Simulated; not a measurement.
# B6K2H6Sn, PBEsol: a self-consistent calculation at fixed positions

Program: an electronic-structure code (development build), plane waves with its own PAW datasets. The cell is a crystal's, with a point defect. It was generated, and needn't be a real material.

## Input

Lengths are in Å, energies in eV and positions fractional. Keys for the starting density, mixing and convergence are left out.

```yaml
crystal:
  lattice:
    - [0.120769, 4.649795, 4.584057]
    - [4.77239, -0.002468, 4.707294]
    - [4.812534, 4.813176, -0.042612]
  atoms:
    - { symbol: B, position: [0.858121, 0.136088, 0.143674] }
    - { symbol: B, position: [0.134075, 0.869049, 0.129209] }
    - { symbol: B, position: [0.140697, 0.866044, 0.859113] }
    - { symbol: B, position: [0.868818, 0.129009, 0.866155] }
    - { symbol: B, position: [0.139262, 0.135534, 0.860733] }
    - { symbol: B, position: [0.861169, 0.872708, 0.136406] }
    - { symbol: K, position: [0.259589, 0.25591, 0.240493] }
    - { symbol: K, position: [0.745619, 0.754901, 0.749209] }
    - { symbol: H, position: [0.747072, 0.254546, 0.262168] }
    - { symbol: H, position: [0.259911, 0.734656, 0.259949] }
    - { symbol: H, position: [0.257044, 0.747551, 0.747677] }
    - { symbol: H, position: [0.738559, 0.257335, 0.747759] }
    - { symbol: H, position: [0.260534, 0.251904, 0.74188] }
    - { symbol: H, position: [0.759136, 0.740841, 0.2552] }
    - { symbol: Sn, position: [0.471728, 0.562835, 0.491428] }
kpoints:
  mp_grid: { grid: [4, 4, 3], shift: [0.0, 0.0, 0.0] }
magnetization:
  spin_polarized: false
scf:
  occupations: { method: fermi_dirac }
  lower_state_search: "off"
hamiltonian:
  pseudopotentials: { kind: paw }
  xc: pbesol
total_charge: 2
basis:
  ecutwfc: 420
```

## Result

- Free energy: -9999.1987 eV per cell, -666.6132 eV per atom (its zero depends on the PAW datasets)
- Energy extrapolated to zero smearing: -9999.1986 eV per cell
- Valence electrons: 54
- k-points at the start of the run: 26
- Spin: not polarised

Electrons near each atom are the smooth valence density's integral over a sphere (radii in Å: B 1.15, K 1.40, H 0.66, Sn 1.40). The spheres may overlap, only waves up to 11 Å⁻¹ are summed, and the values aren't ionic charges.

| Atom | Electrons |
|---|---|
| B 1 | 3.29 |
| B 2 | 3.29 |
| B 3 | 3.39 |
| B 4 | 3.33 |
| B 5 | 3.36 |
| B 6 | 3.45 |
| K 7 | 7.76 |
| K 8 | 7.76 |
| H 9 | 0.82 |
| H 10 | 0.76 |
| H 11 | 0.87 |
| H 12 | 0.78 |
| H 13 | 0.83 |
| H 14 | 0.85 |
| Sn 15 | 11.80 |

Long-wave Fourier components of the smooth valence density, as its integral over the cell times exp(-iG·r), in electrons:

| h k l | d, Å | Re | Im |
|---|---|---|---|
| 0 0 1 | 5.532 | -1.63 | -0.52 |
| 0 1 0 | 5.472 | -0.90 | 4.16 |
| 1 1 1 | 5.465 | -1.32 | 1.75 |
| 1 0 0 | 5.282 | -2.54 | -1.94 |
| 0 1 1 | 4.729 | 6.23 | -3.35 |
| 1 0 1 | 4.728 | 6.89 | 2.07 |
| 1 1 0 | 4.664 | 6.68 | -1.50 |
| 1 1 2 | 3.403 | 20.9 | -0.71 |
| 0 1 -1 | 3.381 | 20.2 | -4.58 |
| 1 2 1 | 3.351 | 19.5 | -4.97 |
| 1 0 -1 | 3.291 | 19.9 | 0.58 |
| 1 -1 0 | 3.288 | 19.1 | 4.87 |
| 2 1 1 | 3.263 | 20.3 | -0.23 |
| 1 0 2 | 2.899 | -6.46 | -2.25 |

This state isn't known to be the ground state.
